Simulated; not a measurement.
# Eu5SCoO2, PBE: a self-consistent calculation at fixed positions

Program: an electronic-structure code (development build), plane waves with its own PAW datasets. The cell is a known structure type with other elements put in, at an estimated volume. It was generated, and needn't be a real material.

## Input

Lengths are in Å, energies in eV and positions fractional. Keys for the starting density, mixing and convergence are left out.

```yaml
crystal:
  lattice:
    - [5.1858079, 0.0, 0.0]
    - [0.0, 5.1858079, 0.0]
    - [0.0, 0.0, 9.08590718]
  atoms:
    - { symbol: Eu, position: [0.0, 0.0, 0.5] }
    - { symbol: S, position: [0.5, 0.5, 0.5] }
    - { symbol: Eu, position: [0.0, 0.5, 0.2558] }
    - { symbol: Eu, position: [0.5, 0.0, 0.2558] }
    - { symbol: Eu, position: [0.0, 0.5, 0.7442] }
    - { symbol: Eu, position: [0.5, 0.0, 0.7442] }
    - { symbol: Co, position: [0.0, 0.0, 0.0] }
    - { symbol: O, position: [0.0, 0.0, 0.2187] }
    - { symbol: O, position: [0.0, 0.0, 0.7813] }
kpoints:
  mp_grid: { grid: [4, 4, 2], shift: [0.5, 0.5, 0.5] }
magnetization:
  spin_polarized: true
scf:
  occupations: { method: fermi_dirac, width: 0.0457 }
hamiltonian:
  pseudopotentials: { kind: paw }
  xc: pbe
basis:
  ecutwfc: 420
```

## Result

- Free energy: -51000.3624 eV per cell, -5666.7069 eV per atom (its zero depends on the PAW datasets)
- Energy extrapolated to zero smearing: -51000.3392 eV per cell
- Valence electrons: 120
- k-points at the start of the run: 3
- Spin: collinear
- Total spin moment of the cell: about 36.5 μB

Electrons near each atom are the smooth valence density's integral over a sphere (radii in Å: Eu 1.40, S 1.32, Co 1.39, O 0.95). The spheres may overlap, only waves up to 11 Å⁻¹ are summed, and the values aren't ionic charges. The spin moments are the program's own, from other spheres that don't overlap.

| Atom | Electrons | Spin moment, μB |
|---|---|---|
| Eu 1 | 14.95 | 6.85 |
| S 2 | 5.11 | -0.04 |
| Eu 3 | 14.81 | 6.79 |
| Eu 4 | 14.81 | 6.79 |
| Eu 5 | 14.81 | 6.79 |
| Eu 6 | 14.81 | 6.79 |
| Co 7 | 16.43 | -1.30 |
| O 8 | 5.60 | -0.09 |
| O 9 | 5.60 | -0.09 |

Long-wave Fourier components of the smooth valence density, as its integral over the cell times exp(-iG·r), in electrons:

| h k l | d, Å | Re | Im |
|---|---|---|---|
| 0 0 1 | 9.086 | -4.82 | 0.00 |
| 0 1 0 | 5.186 | 35.2 | 0.00 |
| 1 0 0 | 5.186 | 35.2 | 0.00 |
| 0 0 2 | 4.543 | -28.8 | 0.00 |
| 0 1 1 | 4.504 | 8.16 | 0.00 |
| 0 1 -1 | 4.504 | 8.16 | 0.00 |
| 1 0 1 | 4.504 | 8.16 | 0.00 |
| 1 0 -1 | 4.504 | 8.16 | 0.00 |
| 1 1 0 | 3.667 | -6.72 | 0.00 |
| 1 -1 0 | 3.667 | -6.72 | 0.00 |
| 0 1 2 | 3.417 | 11.9 | 0.00 |
| 0 1 -2 | 3.417 | 11.9 | 0.00 |
| 1 0 2 | 3.417 | 11.9 | 0.00 |
| 1 0 -2 | 3.417 | 11.9 | 0.00 |

This state isn't known to be the ground state.
